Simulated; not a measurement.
# Os3Tb3Ga9, PBE: a self-consistent calculation at fixed positions

Program: an electronic-structure code (development build), plane waves with its own PAW datasets. The cell is strained, with displaced atoms. It was generated, and needn't be a real material.

## Input

Lengths are in Å, energies in eV and positions fractional. Keys for the starting density, mixing and convergence are left out.

```yaml
crystal:
  lattice:
    - [6.450269, 0.009007, 0.084697]
    - [0.009007, 6.565722, -0.086862]
    - [0.084697, -0.086862, 6.372123]
  atoms:
    - { symbol: Os, position: [0.97562, 0.496013, 0.506162] }
    - { symbol: Os, position: [0.462087, 0.007882, 0.523664] }
    - { symbol: Os, position: [0.480748, 0.493068, 0.032005] }
    - { symbol: Tb, position: [0.500677, 0.99552, 0.009553] }
    - { symbol: Tb, position: [0.982383, 0.49182, 0.984375] }
    - { symbol: Tb, position: [0.009706, 0.986929, 0.519935] }
    - { symbol: Ga, position: [0.007129, 0.990762, 0.058057] }
    - { symbol: Ga, position: [0.277417, 0.311231, 0.26777] }
    - { symbol: Ga, position: [0.708902, 0.317787, 0.283753] }
    - { symbol: Ga, position: [0.692843, 0.701244, 0.331752] }
    - { symbol: Ga, position: [0.290404, 0.692549, 0.242237] }
    - { symbol: Ga, position: [0.2802, 0.680932, 0.712513] }
    - { symbol: Ga, position: [0.754223, 0.671971, 0.728123] }
    - { symbol: Ga, position: [0.689292, 0.261431, 0.696463] }
    - { symbol: Ga, position: [0.29896, 0.298785, 0.732415] }
kpoints:
  mp_grid: { grid: [3, 3, 3], shift: [0.5, 0.0, 0.0] }
magnetization:
  spin_polarized: false
scf:
  occupations: { method: fermi_dirac }
  lower_state_search: "off"
hamiltonian:
  pseudopotentials: { kind: paw }
  xc: pbe
basis:
  ecutwfc: 420
```

## Result

- Free energy: -98020.3005 eV per cell, -6534.6867 eV per atom (its zero depends on the PAW datasets)
- Energy extrapolated to zero smearing: -98019.1152 eV per cell
- Valence electrons: 222
- k-points at the start of the run: 14
- Spin: not polarised

Electrons near each atom are the smooth valence density's integral over a sphere (radii in Å: Os 1.40, Tb 1.40, Ga 1.40). The spheres may overlap, only waves up to 11 Å⁻¹ are summed, and the values aren't ionic charges.

| Atom | Electrons |
|---|---|
| Os 1 | 15.05 |
| Os 2 | 14.77 |
| Os 3 | 15.18 |
| Tb 4 | 16.96 |
| Tb 5 | 17.11 |
| Tb 6 | 16.95 |
| Ga 7 | 11.82 |
| Ga 8 | 12.41 |
| Ga 9 | 12.36 |
| Ga 10 | 12.32 |
| Ga 11 | 12.61 |
| Ga 12 | 12.17 |
| Ga 13 | 12.50 |
| Ga 14 | 12.37 |
| Ga 15 | 12.38 |

Long-wave Fourier components of the smooth valence density, as its integral over the cell times exp(-iG·r), in electrons:

| h k l | d, Å | Re | Im |
|---|---|---|---|
| 0 1 0 | 6.564 | -17.7 | -1.30 |
| 1 0 0 | 6.449 | -7.38 | -3.18 |
| 0 0 1 | 6.369 | -4.99 | -0.96 |
| 0 1 -1 | 4.634 | -12.7 | -1.99 |
| 1 1 0 | 4.608 | -10.2 | 0.91 |
| 1 0 1 | 4.593 | -14.4 | -2.68 |
| 1 -1 0 | 4.593 | -10.3 | -9.40 |
| 0 1 1 | 4.511 | -10.3 | 0.25 |
| 1 0 -1 | 4.473 | -10.7 | -9.30 |
| 1 -1 1 | 3.793 | 5.63 | 0.70 |
| 1 1 1 | 3.733 | -4.74 | -5.15 |
| 1 1 -1 | 3.733 | 7.90 | 14.0 |
| 1 -1 -1 | 3.660 | -6.92 | 14.9 |
| 0 2 0 | 3.282 | 19.5 | -0.86 |

This state isn't known to be the ground state.
